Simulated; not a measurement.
# Re4N8, r2SCAN: a self-consistent calculation at fixed positions

Program: an electronic-structure code (development build), plane waves with its own PAW datasets. The cell matches entry 1552076 of the Crystallography Open Database, at 1.034 times its volume per atom.

## Input

Lengths are in Å, energies in eV and positions fractional. Keys for the starting density, mixing and convergence are left out.

```yaml
crystal:
  lattice:
    - [3.666052, 0.0, 0.0]
    - [0.0, 6.478842, 0.0]
    - [-1.832156, 0.0, 4.655969]
  atoms:
    - { symbol: Re, position: [0.3549, 0.34041, 0.19965] }
    - { symbol: Re, position: [0.6451, 0.84041, 0.30035] }
    - { symbol: Re, position: [0.6451, 0.65959, 0.80035] }
    - { symbol: Re, position: [0.3549, 0.15959, 0.69965] }
    - { symbol: "N", position: [0.194, 0.038, 0.0311] }
    - { symbol: "N", position: [0.806, 0.538, 0.4689] }
    - { symbol: "N", position: [0.806, 0.962, 0.9689] }
    - { symbol: "N", position: [0.194, 0.462, 0.5311] }
    - { symbol: "N", position: [0.259, 0.6381, 0.024] }
    - { symbol: "N", position: [0.741, 0.1381, 0.476] }
    - { symbol: "N", position: [0.741, 0.3619, 0.976] }
    - { symbol: "N", position: [0.259, 0.8619, 0.524] }
kpoints:
  mp_grid: { grid: [5, 3, 4], shift: [0.0, 0.5, 0.5] }
magnetization:
  spin_polarized: false
scf:
  occupations: { method: fermi_dirac }
  lower_state_search: "off"
hamiltonian:
  pseudopotentials: { kind: paw }
  xc: r2scan
basis:
  ecutwfc: 500
```

## Result

- Free energy: -46601.1398 eV per cell, -3883.4283 eV per atom (its zero depends on the PAW datasets)
- Energy extrapolated to zero smearing: -46601.1298 eV per cell
- Valence electrons: 100
- k-points at the start of the run: 20
- Spin: not polarised

Electrons near each atom are the smooth valence density's integral over a sphere (radii in Å: Re 1.40, N 1.02). The spheres may overlap, only waves up to 11 Å⁻¹ are summed, and the values aren't ionic charges.

| Atom | Electrons |
|---|---|
| Re 1 | 14.17 |
| Re 2 | 14.17 |
| Re 3 | 14.17 |
| Re 4 | 14.17 |
| N 5 | 5.24 |
| N 6 | 5.24 |
| N 7 | 5.24 |
| N 8 | 5.24 |
| N 9 | 5.07 |
| N 10 | 5.07 |
| N 11 | 5.07 |
| N 12 | 5.07 |

Long-wave Fourier components of the smooth valence density, as its integral over the cell times exp(-iG·r), in electrons:

| h k l | d, Å | Re | Im |
|---|---|---|---|
| 0 1 1 | 3.781 | -2.07 | 0.00 |
| 0 1 -1 | 3.781 | -2.07 | 0.00 |
| 1 0 0 | 3.411 | -18.5 | 0.00 |
| 0 2 0 | 3.239 | -4.83 | 0.00 |
| 1 1 0 | 3.018 | -14.5 | 0.00 |
| 1 -1 0 | 3.018 | 14.5 | 0.00 |
| 1 1 -1 | 3.018 | -4.05 | 0.00 |
| 1 -1 -1 | 3.018 | -4.05 | 0.00 |
| 0 2 1 | 2.659 | 21.5 | 0.00 |
| 0 2 -1 | 2.659 | -21.5 | 0.00 |
| 1 0 -2 | 2.369 | 32.6 | 0.00 |
| 1 2 0 | 2.349 | 9.21 | 0.00 |
| 1 -2 0 | 2.349 | 9.21 | 0.00 |
| 1 2 -1 | 2.349 | 3.49 | 0.00 |

This state isn't known to be the ground state.
